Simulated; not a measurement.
# CsAlF3, r2SCAN with spin-orbit coupling: a self-consistent calculation at fixed positions

Program: an electronic-structure code (development build), plane waves with its own PAW datasets. The cell is a known structure type with other elements put in, then strained and with its atoms displaced. It was generated, and needn't be a real material.

## Input

Lengths are in Å, energies in eV and positions fractional. Keys for the starting density, mixing and convergence are left out.

```yaml
crystal:
  lattice:
    - [4.055188, -0.105867, -0.071431]
    - [-0.105867, 3.896735, -0.000478]
    - [-0.071431, -0.000478, 4.074299]
  atoms:
    - { symbol: Cs, position: [0.514663, 0.465136, 0.493009] }
    - { symbol: Al, position: [0.029746, 0.017454, 0.024245] }
    - { symbol: F, position: [0.495119, 0.015881, 0.994126] }
    - { symbol: F, position: [0.012011, 0.477417, 0.011087] }
    - { symbol: F, position: [0.026857, 0.989201, 0.475079] }
kpoints:
  mp_grid: { grid: [5, 5, 5], shift: [0.0, 0.5, 0.5] }
magnetization:
  noncollinear: true
  spin_orbit: true
scf:
  occupations: { method: cold, width: 0.0122 }
hamiltonian:
  pseudopotentials: { kind: paw_fr }
  xc: r2scan
basis:
  ecutwfc: 500
```

## Result

- Free energy: -8645.7398 eV per cell, -1729.1480 eV per atom (its zero depends on the PAW datasets)
- Energy extrapolated to zero smearing: -8645.7397 eV per cell
- Valence electrons: 33
- k-points at the start of the run: 63
- Spin: spinor wavefunctions, with every site's spin moment under 0.01 μB

Electrons near each atom are the smooth valence density's integral over a sphere (radii in Å: Cs 1.40, Al 1.40, F 0.96). The spheres may overlap, only waves up to 11 Å⁻¹ are summed, and the values aren't ionic charges.

| Atom | Electrons |
|---|---|
| Cs 1 | 6.85 |
| Al 2 | 3.24 |
| F 3 | 6.80 |
| F 4 | 6.82 |
| F 5 | 6.81 |

Long-wave Fourier components of the smooth valence density, as its integral over the cell times exp(-iG·r), in electrons:

| h k l | d, Å | Re | Im |
|---|---|---|---|
| 0 0 1 | 4.072 | 2.50 | -1.48 |
| 1 0 0 | 4.049 | 2.36 | -1.40 |
| 0 1 0 | 3.893 | 2.67 | -2.10 |
| 1 0 -1 | 2.923 | -1.89 | 1.33 |
| 1 -1 0 | 2.884 | -2.30 | -1.66 |
| 1 0 1 | 2.822 | -2.42 | -1.24 |
| 0 1 -1 | 2.816 | -2.27 | -0.92 |
| 0 1 1 | 2.812 | -2.32 | -1.25 |
| 1 1 0 | 2.734 | -2.52 | -0.25 |
| 1 -1 -1 | 2.380 | -15.1 | 2.62 |
| 1 -1 1 | 2.328 | -15.0 | 1.30 |
| 1 1 -1 | 2.297 | -14.9 | 0.91 |
| 1 1 1 | 2.244 | -14.7 | -0.29 |
| 0 0 2 | 2.036 | 12.7 | 1.15 |

A later search on this cell and these settings reached a state 10 meV per atom lower, so the state above isn't the ground state.
